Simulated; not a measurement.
# LaGa3, a composed functional: a self-consistent calculation at fixed positions

Program: an electronic-structure code (development build), plane waves with its own PAW datasets. The cell is a known structure type with other elements put in, then strained and with its atoms displaced. It was generated, and needn't be a real material.

## Input

Lengths are in Å, energies in eV and positions fractional. Keys for the starting density, mixing and convergence are left out.

```yaml
crystal:
  lattice:
    - [4.527922, -0.00221, -0.119233]
    - [-0.00221, 4.515475, -0.318295]
    - [-0.119233, -0.318295, 4.496843]
  atoms:
    - { symbol: La, position: [0.963932, 0.965361, 0.971361] }
    - { symbol: Ga, position: [0.054469, 0.535433, 0.518335] }
    - { symbol: Ga, position: [0.472935, 0.06528, 0.558547] }
    - { symbol: Ga, position: [0.4508, 0.627943, 0.070556] }
kpoints:
  mp_grid: { grid: [4, 4, 4], shift: [0.5, 0.5, 0.0] }
magnetization:
  spin_polarized: false
scf:
  occupations: { method: fermi_dirac, width: 0.0359 }
  lower_state_search: "off"
hamiltonian:
  pseudopotentials: { kind: paw }
  xc: { exchange: { rpbe: 0.32, rpw86: 0.68 }, correlation: pbe }
basis:
  ecutwfc: 420
```

## Result

- Free energy: -17708.4935 eV per cell, -4427.1234 eV per atom (its zero depends on the PAW datasets)
- Energy extrapolated to zero smearing: -17708.4876 eV per cell
- Valence electrons: 50
- k-points at the start of the run: 32
- Spin: not polarised

Electrons near each atom are the smooth valence density's integral over a sphere (radii in Å: La 1.40, Ga 1.40). The spheres may overlap, only waves up to 11 Å⁻¹ are summed, and the values aren't ionic charges.

| Atom | Electrons |
|---|---|
| La 1 | 8.41 |
| Ga 2 | 11.96 |
| Ga 3 | 11.90 |
| Ga 4 | 11.99 |

Long-wave Fourier components of the smooth valence density, as its integral over the cell times exp(-iG·r), in electrons:

| h k l | d, Å | Re | Im |
|---|---|---|---|
| 1 0 0 | 4.523 | -4.17 | -7.24 |
| 0 1 0 | 4.482 | -1.58 | 7.36 |
| 0 0 1 | 4.459 | -4.47 | 1.74 |
| 0 1 -1 | 3.410 | -4.22 | 3.00 |
| 1 0 -1 | 3.263 | -3.49 | 0.68 |
| 1 -1 0 | 3.194 | -8.67 | 4.40 |
| 1 1 0 | 3.173 | -4.82 | 4.69 |
| 1 0 1 | 3.094 | -4.59 | 5.12 |
| 0 1 1 | 2.960 | 2.75 | 13.4 |
| 1 1 -1 | 2.771 | 28.4 | -2.23 |
| 1 -1 1 | 2.677 | 26.3 | 5.64 |
| 1 -1 -1 | 2.523 | 15.7 | 14.4 |
| 1 1 1 | 2.433 | 19.5 | -14.5 |
| 2 0 0 | 2.262 | 21.1 | 2.96 |

This state isn't known to be the ground state.
